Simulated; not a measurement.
# Mn2Ge2O6, r2SCAN +U: a self-consistent calculation at fixed positions

Program: an electronic-structure code (development build), plane waves with its own PAW datasets. The cell is a slab in vacuum. It was generated, and needn't be a real material.

## Input

Lengths are in Å, energies in eV and positions fractional. Keys for the starting density, mixing and convergence are left out.

```yaml
crystal:
  lattice:
    - [5.011252, 0.0, 0.0]
    - [-2.434512, 5.040169, 0.0]
    - [0.0, 0.0, 20.49097848]
  atoms:
    - { symbol: Mn, position: [0.24403, 0.188222, 0.46773181], spin: 4.5 }
    - { symbol: Mn, position: [0.614558, 0.930448, 0.4148167], spin: -4.5 }
    - { symbol: Ge, position: [0.947355, 0.60044, 0.51354266], spin: 0.0 }
    - { symbol: Ge, position: [0.518774, 0.752937, 0.57880154], spin: 0.0 }
    - { symbol: O, position: [0.762451, 0.848699, 0.50034351], spin: 0.0 }
    - { symbol: O, position: [0.28576, 0.915901, 0.55400152], spin: 0.0 }
    - { symbol: O, position: [0.164473, 0.761839, 0.43111424], spin: 0.0 }
    - { symbol: O, position: [0.697874, 0.505844, 0.5851833], spin: 0.0 }
    - { symbol: O, position: [0.197852, 0.443302, 0.53235878], spin: 0.0 }
    - { symbol: O, position: [0.68597, 0.344719, 0.45382903], spin: 0.0 }
kpoints:
  mp_grid: { grid: [4, 4, 1], shift: [0.0, 0.5, 0.0] }
magnetization:
  spin_polarized: true
scf:
  occupations: { method: fermi_dirac }
hamiltonian:
  pseudopotentials: { kind: paw }
  xc: r2scan
  hubbard:
    projectors: all-electron-ortho-atomic
    sites: [{ species: Mn, l: d, u_eff: 3.3 }]
efield:
  axis: 3
  dipole_correction: true
basis:
  ecutwfc: 500
```

## Result

- Free energy: -19819.7931 eV per cell, -1981.9793 eV per atom (its zero depends on the PAW datasets)
- Energy extrapolated to zero smearing: -19819.7604 eV per cell
- Valence electrons: 94
- k-points at the start of the run: 8
- Spin: collinear
- Total spin moment of the cell: about -0.3 μB

Electrons near each atom are the smooth valence density's integral over a sphere (radii in Å: Mn 1.40, Ge 1.40, O 0.95). The spheres may overlap, only waves up to 11 Å⁻¹ are summed, and the values aren't ionic charges. The spin moments are the program's own, from other spheres that don't overlap.

| Atom | Electrons | Spin moment, μB |
|---|---|---|
| Mn 1 | 13.98 | 4.03 |
| Mn 2 | 13.88 | -4.06 |
| Ge 3 | 14.10 | 0.00 |
| Ge 4 | 13.38 | 0.00 |
| O 5 | 5.75 | -0.01 |
| O 6 | 5.66 | -0.02 |
| O 7 | 5.62 | -0.04 |
| O 8 | 5.63 | -0.02 |
| O 9 | 5.75 | 0.00 |
| O 10 | 5.67 | -0.03 |

Long-wave Fourier components of the smooth valence density, as its integral over the cell times exp(-iG·r), in electrons:

| h k l | d, Å | Re | Im |
|---|---|---|---|
| 0 0 1 | 20.491 | -87.1 | -0.69 |
| 0 0 2 | 10.245 | 68.1 | 1.27 |
| 0 0 3 | 6.830 | -42.6 | -1.67 |
| 0 0 4 | 5.123 | 17.2 | 1.84 |
| 0 1 0 | 5.040 | 1.46 | 18.6 |
| 0 1 1 | 4.894 | -5.75 | -25.0 |
| 0 1 -1 | 4.894 | 4.70 | -7.20 |
| 0 1 2 | 4.523 | 7.85 | 24.7 |
| 0 1 -2 | 4.523 | -11.8 | -5.85 |
| 1 0 0 | 4.512 | -9.29 | 1.17 |
| 1 -1 0 | 4.462 | -3.23 | 0.15 |
| 1 0 1 | 4.407 | 6.93 | -1.36 |
| 1 0 -1 | 4.407 | 6.31 | 1.24 |
| 1 -1 1 | 4.360 | 2.86 | 3.95 |

This state isn't known to be the ground state.
